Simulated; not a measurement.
# Cd2Cu2F8, r2SCAN: a self-consistent calculation at fixed positions

Program: an electronic-structure code (development build), plane waves with its own PAW datasets. The cell is strained, with displaced atoms. It was generated, and needn't be a real material.

## Input

Lengths are in Å, energies in eV and positions fractional. Keys for the starting density, mixing and convergence are left out.

```yaml
crystal:
  lattice:
    - [0.031846, 5.297733, -0.148306]
    - [5.10745, 0.031846, 0.146351]
    - [2.427911, 2.80842, -5.196356]
  atoms:
    - { symbol: Cd, position: [0.218274, 0.280789, 0.512917] }
    - { symbol: Cd, position: [0.732679, 0.746533, 0.510263] }
    - { symbol: Cu, position: [0.497892, 0.026525, 0.965798] }
    - { symbol: Cu, position: [0.016688, 0.437303, 0.982481] }
    - { symbol: F, position: [0.780303, 0.283129, 0.787172] }
    - { symbol: F, position: [0.303452, 0.450402, 0.782452] }
    - { symbol: F, position: [0.472737, 0.947298, 0.722278] }
    - { symbol: F, position: [0.973941, 0.821136, 0.739561] }
    - { symbol: F, position: [0.703078, 0.583125, 0.244429] }
    - { symbol: F, position: [0.165642, 0.650791, 0.286716] }
    - { symbol: F, position: [0.056593, 0.184523, 0.287269] }
    - { symbol: F, position: [0.589424, 0.1112, 0.207172] }
kpoints:
  mp_grid: { grid: [4, 4, 4], shift: [0.5, 0.5, 0.5] }
magnetization:
  spin_polarized: false
scf:
  occupations: { method: gaussian, width: 0.1173 }
  lower_state_search: "off"
hamiltonian:
  pseudopotentials: { kind: paw }
  xc: r2scan
basis:
  ecutwfc: 500
```

## Result

- Free energy: -36273.0650 eV per cell, -3022.7554 eV per atom (its zero depends on the PAW datasets)
- Energy extrapolated to zero smearing: -36273.0306 eV per cell
- Valence electrons: 134
- k-points at the start of the run: 32
- Spin: not polarised

Electrons near each atom are the smooth valence density's integral over a sphere (radii in Å: Cd 1.40, Cu 1.40, F 0.96). The spheres may overlap, only waves up to 11 Å⁻¹ are summed, and the values aren't ionic charges.

| Atom | Electrons |
|---|---|
| Cd 1 | 18.72 |
| Cd 2 | 18.70 |
| Cu 3 | 19.70 |
| Cu 4 | 20.56 |
| F 5 | 6.91 |
| F 6 | 7.21 |
| F 7 | 6.81 |
| F 8 | 6.71 |
| F 9 | 6.72 |
| F 10 | 6.76 |
| F 11 | 6.75 |
| F 12 | 6.72 |

Long-wave Fourier components of the smooth valence density, as its integral over the cell times exp(-iG·r), in electrons:

| h k l | d, Å | Re | Im |
|---|---|---|---|
| 0 0 1 | 5.183 | -0.37 | 7.94 |
| 1 0 1 | 4.824 | -2.22 | -3.14 |
| 0 1 0 | 4.683 | -2.86 | -10.7 |
| 1 0 0 | 4.609 | 2.51 | 0.32 |
| 0 1 1 | 4.478 | 3.08 | -7.59 |
| 1 1 1 | 3.699 | -6.30 | -2.40 |
| 1 -1 0 | 3.646 | -8.29 | 12.3 |
| 1 -1 1 | 3.099 | -55.2 | -6.38 |
| 1 1 0 | 3.014 | -53.5 | 1.73 |
| 1 1 2 | 3.009 | -53.3 | -7.62 |
| 1 0 2 | 2.970 | 5.24 | 0.55 |
| 0 1 -1 | 2.939 | 2.05 | -15.2 |
| 1 -1 -1 | 2.877 | -50.4 | 1.75 |
| 1 0 -1 | 2.821 | -5.38 | 4.42 |

This state isn't known to be the ground state.
